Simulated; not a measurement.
# NbBr, r2SCAN +U with spin-orbit coupling: a self-consistent calculation at fixed positions

Program: an electronic-structure code (development build), plane waves with its own PAW datasets. The cell is a known structure type with other elements put in, then strained and with its atoms displaced. It was generated, and needn't be a real material.

## Input

Lengths are in Å, energies in eV and positions fractional. Keys for the starting density, mixing and convergence are left out.

```yaml
crystal:
  lattice:
    - [3.621935, 0.015573, 0.127729]
    - [0.015573, 3.459789, 0.101559]
    - [0.127729, 0.101559, 3.516842]
  atoms:
    - { symbol: Nb, position: [0.018842, 0.023942, 0.99353], spin: 1, spin_axis: [0.03628, 0.02885, 0.99893] }
    - { symbol: Br, position: [0.444737, 0.434141, 0.507011] }
kpoints:
  mp_grid: { grid: [5, 5, 5], shift: [0.0, 0.5, 0.0] }
magnetization:
  noncollinear: true
  spin_orbit: true
scf:
  occupations: { method: fermi_dirac, width: 0.0224 }
hamiltonian:
  pseudopotentials: { kind: paw_fr }
  xc: r2scan
  hubbard:
    projectors: all-electron-ortho-atomic
    sites: [{ species: Nb, l: d, u_eff: 1.54 }]
basis:
  ecutwfc: 500
```

## Result

- Free energy: -7344.9217 eV per cell, -3672.4608 eV per atom (its zero depends on the PAW datasets)
- Energy extrapolated to zero smearing: -7344.9213 eV per cell
- Valence electrons: 20
- k-points at the start of the run: 125
- Spin: spinor wavefunctions
- Total spin moment of the cell: about (0.1, 0.1, 4.0) μB

Electrons near each atom are the smooth valence density's integral over a sphere (radii in Å: Nb 1.40, Br 1.40). The spheres may overlap, only waves up to 11 Å⁻¹ are summed, and the values aren't ionic charges. The spin moments are the program's own, under a smooth weight round each atom that overlaps its neighbours', so an atom can show some of a neighbour's spin and they needn't add up to the total.

| Atom | Electrons | Spin moment (x, y, z), μB |
|---|---|---|
| Nb 1 | 11.26 | 0.08, 0.06, 2.21 |
| Br 2 | 6.25 | 0.01, 0.00, 0.15 |

Eigenvalues of the Hubbard occupation matrices (spin and orbital together):

- Nb 1 4d: 0.03 0.04 0.06 0.07 0.11 0.43 0.81 0.88 0.89 0.94

Long-wave Fourier components of the smooth valence density, as its integral over the cell times exp(-iG·r), in electrons:

| h k l | d, Å | Re | Im |
|---|---|---|---|
| 1 0 0 | 3.615 | 4.57 | -2.28 |
| 0 0 1 | 3.506 | 4.34 | 0.52 |
| 0 1 0 | 3.455 | 4.50 | -2.64 |
| 1 0 1 | 2.611 | 7.83 | 0.18 |
| 0 1 1 | 2.535 | 7.37 | 0.09 |
| 1 1 0 | 2.505 | 6.72 | -0.21 |
| 1 -1 0 | 2.491 | 7.28 | 0.05 |
| 1 0 -1 | 2.432 | 6.86 | -0.18 |
| 0 1 -1 | 2.393 | 6.59 | -0.27 |
| 1 1 1 | 2.132 | 3.41 | -1.71 |
| 1 -1 1 | 2.038 | 3.11 | 0.41 |
| 1 -1 -1 | 2.023 | 3.06 | -0.04 |
| 1 1 -1 | 1.956 | 3.02 | -1.57 |
| 2 0 0 | 1.807 | 3.26 | -0.49 |

This state isn't known to be the ground state.
